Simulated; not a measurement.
# La3InTl3Lu, PBE: a self-consistent calculation at fixed positions

Program: an electronic-structure code (development build), plane waves with its own PAW datasets. The cell is a stack of two films. It was generated, and needn't be a real material.

## Input

Lengths are in Å, energies in eV and positions fractional. Keys for the starting density, mixing and convergence are left out.

```yaml
crystal:
  lattice:
    - [5.148622, 0.014026, -0.027653]
    - [0.014026, 4.924887, 0.028134]
    - [-0.057958, 0.058967, 10.544784]
  atoms:
    - { symbol: La, position: [0.534453, 0.030871, 0.418747] }
    - { symbol: La, position: [0.096645, 0.963252, 0.127189] }
    - { symbol: La, position: [0.5664, 0.510094, 0.130444] }
    - { symbol: In, position: [0.063658, 0.579505, 0.417229] }
    - { symbol: Tl, position: [0.728227, 0.560842, 0.867124] }
    - { symbol: Tl, position: [0.75249, 0.045101, 0.659722] }
    - { symbol: Tl, position: [0.250603, 0.058578, 0.869161] }
    - { symbol: Lu, position: [0.287616, 0.561478, 0.685173] }
kpoints:
  mp_grid: { grid: [4, 4, 2], shift: [0.5, 0.0, 0.0] }
magnetization:
  spin_polarized: false
scf:
  occupations: { method: fermi_dirac }
  lower_state_search: "off"
hamiltonian:
  pseudopotentials: { kind: paw }
  xc: pbe
basis:
  ecutwfc: 420
```

## Result

- Free energy: -73411.9672 eV per cell, -9176.4959 eV per atom (its zero depends on the PAW datasets)
- Energy extrapolated to zero smearing: -73411.8120 eV per cell
- Valence electrons: 110
- k-points at the start of the run: 16
- Spin: not polarised

Electrons near each atom are the smooth valence density's integral over a sphere (radii in Å: La 1.40, In 1.40, Tl 1.40, Lu 1.40). The spheres may overlap, only waves up to 11 Å⁻¹ are summed, and the values aren't ionic charges.

| Atom | Electrons |
|---|---|
| La 1 | 8.24 |
| La 2 | 8.29 |
| La 3 | 8.28 |
| In 4 | 11.44 |
| Tl 5 | 11.38 |
| Tl 6 | 11.38 |
| Tl 7 | 11.40 |
| Lu 8 | 22.76 |

Long-wave Fourier components of the smooth valence density, as its integral over the cell times exp(-iG·r), in electrons:

| h k l | d, Å | Re | Im |
|---|---|---|---|
| 0 0 1 | 10.544 | -5.18 | 25.0 |
| 0 0 2 | 5.272 | -12.2 | -3.91 |
| 1 0 0 | 5.148 | -4.53 | -14.4 |
| 0 1 0 | 4.925 | -12.1 | 11.0 |
| 1 0 -1 | 4.646 | -9.98 | 10.0 |
| 1 0 1 | 4.606 | 6.53 | -2.30 |
| 0 1 1 | 4.481 | 2.85 | -11.6 |
| 0 1 -1 | 4.443 | 6.40 | 5.13 |
| 1 0 -2 | 3.704 | 9.30 | 2.66 |
| 1 0 2 | 3.663 | 0.18 | 12.8 |
| 0 1 2 | 3.619 | 9.49 | 0.88 |
| 0 1 -2 | 3.579 | 6.08 | -5.74 |
| 1 1 0 | 3.569 | 7.57 | 12.0 |
| 1 -1 0 | 3.549 | -3.56 | 5.36 |

This state isn't known to be the ground state.
